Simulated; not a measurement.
# Rh, a composed functional: a self-consistent calculation at fixed positions

Program: an electronic-structure code (development build), plane waves with its own PAW datasets. The cell is a known structure type with other elements put in, at an estimated volume. It was generated, and needn't be a real material.

## Input

Lengths are in Å, energies in eV and positions fractional. Keys for the starting density, mixing and convergence are left out.

```yaml
crystal:
  lattice:
    - [0.0, 1.8891, 1.8891]
    - [1.8891, 0.0, 1.8891]
    - [1.8891, 1.8891, 0.0]
  atoms:
    - { symbol: Rh, position: [0.0, 0.0, 0.0], spin: 1.0 }
kpoints:
  mp_grid: { grid: [8, 8, 8], shift: [0, 0, 0] }
magnetization:
  spin_polarized: true
scf:
  occupations: { method: fermi_dirac }
hamiltonian:
  pseudopotentials: { kind: paw }
  xc:
    exchange: pbe
    correlation: pbe
    exx: { coeff: 0.194, omega: 0.133 }
basis:
  ecutwfc: 420
```

## Result

- Free energy: -6404.2331 eV per cell, -6404.2331 eV per atom (its zero depends on the PAW datasets)
- Energy extrapolated to zero smearing: -6404.2190 eV per cell
- Valence electrons: 17
- k-points at the start of the run: 29
- Spin: collinear
- Total spin moment of the cell: about -0.3 μB

Electrons near each atom are the smooth valence density's integral over a sphere (radii in Å: Rh 1.40). The spheres may overlap, only waves up to 11 Å⁻¹ are summed, and the values aren't ionic charges. The spin moments are the program's own, from other spheres that don't overlap.

| Atom | Electrons | Spin moment, μB |
|---|---|---|
| Rh 1 | 16.50 | -0.37 |

Long-wave Fourier components of the smooth valence density, as its integral over the cell times exp(-iG·r), in electrons:

| h k l | d, Å | Re | Im |
|---|---|---|---|
| 0 0 1 | 2.181 | 7.52 | 0.00 |
| 0 1 0 | 2.181 | 7.52 | 0.00 |
| 1 0 0 | 2.181 | 7.52 | 0.00 |
| 1 1 1 | 2.181 | 7.52 | 0.00 |
| 0 1 1 | 1.889 | 6.07 | 0.00 |
| 1 0 1 | 1.889 | 6.07 | 0.00 |
| 1 1 0 | 1.889 | 6.07 | 0.00 |
| 0 1 -1 | 1.336 | 2.73 | 0.00 |
| 1 0 -1 | 1.336 | 2.73 | 0.00 |
| 1 1 2 | 1.336 | 2.73 | 0.00 |
| 1 2 1 | 1.336 | 2.73 | 0.00 |
| 1 -1 0 | 1.336 | 2.73 | 0.00 |
| 2 1 1 | 1.336 | 2.73 | 0.00 |
| 0 1 2 | 1.139 | 1.53 | 0.00 |

This state isn't known to be the ground state.
